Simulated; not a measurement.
# B2Sc2, HSE06: a self-consistent calculation at fixed positions

Program: an electronic-structure code (development build), plane waves with its own PAW datasets. The cell is a known structure type with other elements put in, then strained and with its atoms displaced. It was generated, and needn't be a real material.

## Input

Lengths are in Å, energies in eV and positions fractional. Keys for the starting density, mixing and convergence are left out.

```yaml
crystal:
  lattice:
    - [3.499767, 0.000531, 0.003301]
    - [1.749184, -4.601067, -0.019801]
    - [-0.003173, -0.015649, -3.458265]
  atoms:
    - { symbol: B, position: [0.495685, 0.138205, 0.771017] }
    - { symbol: B, position: [0.581223, 0.871456, 0.195396] }
    - { symbol: Sc, position: [0.104352, 0.696452, 0.726585] }
    - { symbol: Sc, position: [0.86866, 0.297166, 0.298454] }
kpoints:
  mp_grid: { grid: [4, 3, 3], shift: [0, 0, 0] }
magnetization:
  spin_polarized: false
scf:
  occupations: { method: fermi_dirac }
hamiltonian:
  pseudopotentials: { kind: paw }
  xc: hse06
basis:
  ecutwfc: 420
```

## Result

The hybrid ran on the mesh above. Its free energy and density were then corrected to a 6×4×5 mesh, by adding the change that a PBE run showed between the two meshes.

- Free energy: -4585.0045 eV per cell, -1146.2511 eV per atom (its zero depends on the PAW datasets)
- Valence electrons: 28
- k-points at the start of the run: 19
- Spin: not polarised

Electrons near each atom are the smooth valence density's integral over a sphere (radii in Å: B 1.15, Sc 1.40). The spheres may overlap, only waves up to 11 Å⁻¹ are summed, and the values aren't ionic charges.

| Atom | Electrons |
|---|---|
| B 1 | 2.75 |
| B 2 | 2.71 |
| Sc 3 | 9.66 |
| Sc 4 | 9.64 |

Long-wave Fourier components of the smooth valence density, as its integral over the cell times exp(-iG·r), in electrons:

| h k l | d, Å | Re | Im |
|---|---|---|---|
| 0 1 0 | 4.601 | -2.21 | -0.20 |
| 0 0 1 | 3.458 | -2.28 | 0.35 |
| 1 0 0 | 3.272 | 7.01 | 1.64 |
| 1 1 0 | 3.271 | 2.99 | 1.37 |
| 0 1 1 | 2.777 | -7.76 | 0.79 |
| 0 1 -1 | 2.752 | 10.0 | 1.36 |
| 1 0 -1 | 2.382 | -8.90 | -1.00 |
| 1 1 1 | 2.378 | -11.1 | -0.06 |
| 1 1 -1 | 2.374 | 8.38 | 1.16 |
| 1 0 1 | 2.371 | 5.03 | -0.01 |
| 1 -1 0 | 2.307 | -8.98 | -0.39 |
| 1 2 0 | 2.307 | -9.72 | -1.12 |
| 0 2 0 | 2.301 | -8.22 | -0.29 |
| 1 -1 -1 | 1.927 | -2.65 | -0.10 |

This state isn't known to be the ground state.
